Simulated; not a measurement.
# Na2Os4, PBE: a self-consistent calculation at fixed positions

Program: an electronic-structure code (development build), plane waves with its own PAW datasets. The cell is a known structure type with other elements put in, at an estimated volume. It was generated, and needn't be a real material.

## Input

Lengths are in Å, energies in eV and positions fractional. Keys for the starting density, mixing and convergence are left out.

```yaml
crystal:
  lattice:
    - [0.0, 3.679628, 3.679628]
    - [3.679628, 0.0, 3.679628]
    - [3.679628, 3.679628, 0.0]
  atoms:
    - { symbol: Na, position: [0.0, 0.0, 0.0] }
    - { symbol: Na, position: [0.25, 0.25, 0.25] }
    - { symbol: Os, position: [0.625, 0.625, 0.625] }
    - { symbol: Os, position: [0.125, 0.625, 0.625] }
    - { symbol: Os, position: [0.625, 0.625, 0.125] }
    - { symbol: Os, position: [0.625, 0.125, 0.625] }
kpoints:
  mp_grid: { grid: [4, 4, 4], shift: [0.0, 0.0, 0.0] }
magnetization:
  spin_polarized: false
scf:
  occupations: { method: fermi_dirac }
  lower_state_search: "off"
hamiltonian:
  pseudopotentials: { kind: paw }
  xc: pbe
basis:
  ecutwfc: 420
```

## Result

- Free energy: -48506.2092 eV per cell, -8084.3682 eV per atom (its zero depends on the PAW datasets)
- Energy extrapolated to zero smearing: -48506.1030 eV per cell
- Valence electrons: 82
- k-points at the start of the run: 8
- Spin: not polarised

Electrons near each atom are the smooth valence density's integral over a sphere (radii in Å: Na 1.40, Os 1.40). The spheres may overlap, only waves up to 11 Å⁻¹ are summed, and the values aren't ionic charges.

| Atom | Electrons |
|---|---|
| Na 1 | 8.58 |
| Na 2 | 8.58 |
| Os 3 | 15.00 |
| Os 4 | 15.00 |
| Os 5 | 15.00 |
| Os 6 | 15.00 |

Long-wave Fourier components of the smooth valence density, as its integral over the cell times exp(-iG·r), in electrons:

| h k l | d, Å | Re | Im |
|---|---|---|---|
| 0 0 1 | 4.249 | -9.16 | 9.16 |
| 0 1 0 | 4.249 | -9.16 | 9.16 |
| 1 0 0 | 4.249 | -9.16 | 9.16 |
| 1 1 1 | 4.249 | -9.16 | -9.16 |
| 0 1 -1 | 2.602 | 12.4 | 0.00 |
| 1 0 -1 | 2.602 | 12.4 | 0.00 |
| 1 1 2 | 2.602 | 12.4 | 0.00 |
| 1 2 1 | 2.602 | 12.4 | 0.00 |
| 1 -1 0 | 2.602 | 12.4 | 0.00 |
| 2 1 1 | 2.602 | 12.4 | 0.00 |
| 0 1 2 | 2.219 | 14.3 | 14.3 |
| 0 2 1 | 2.219 | 14.3 | 14.3 |
| 1 0 2 | 2.219 | 14.3 | 14.3 |
| 1 1 -1 | 2.219 | 14.3 | -14.3 |

This state isn't known to be the ground state.
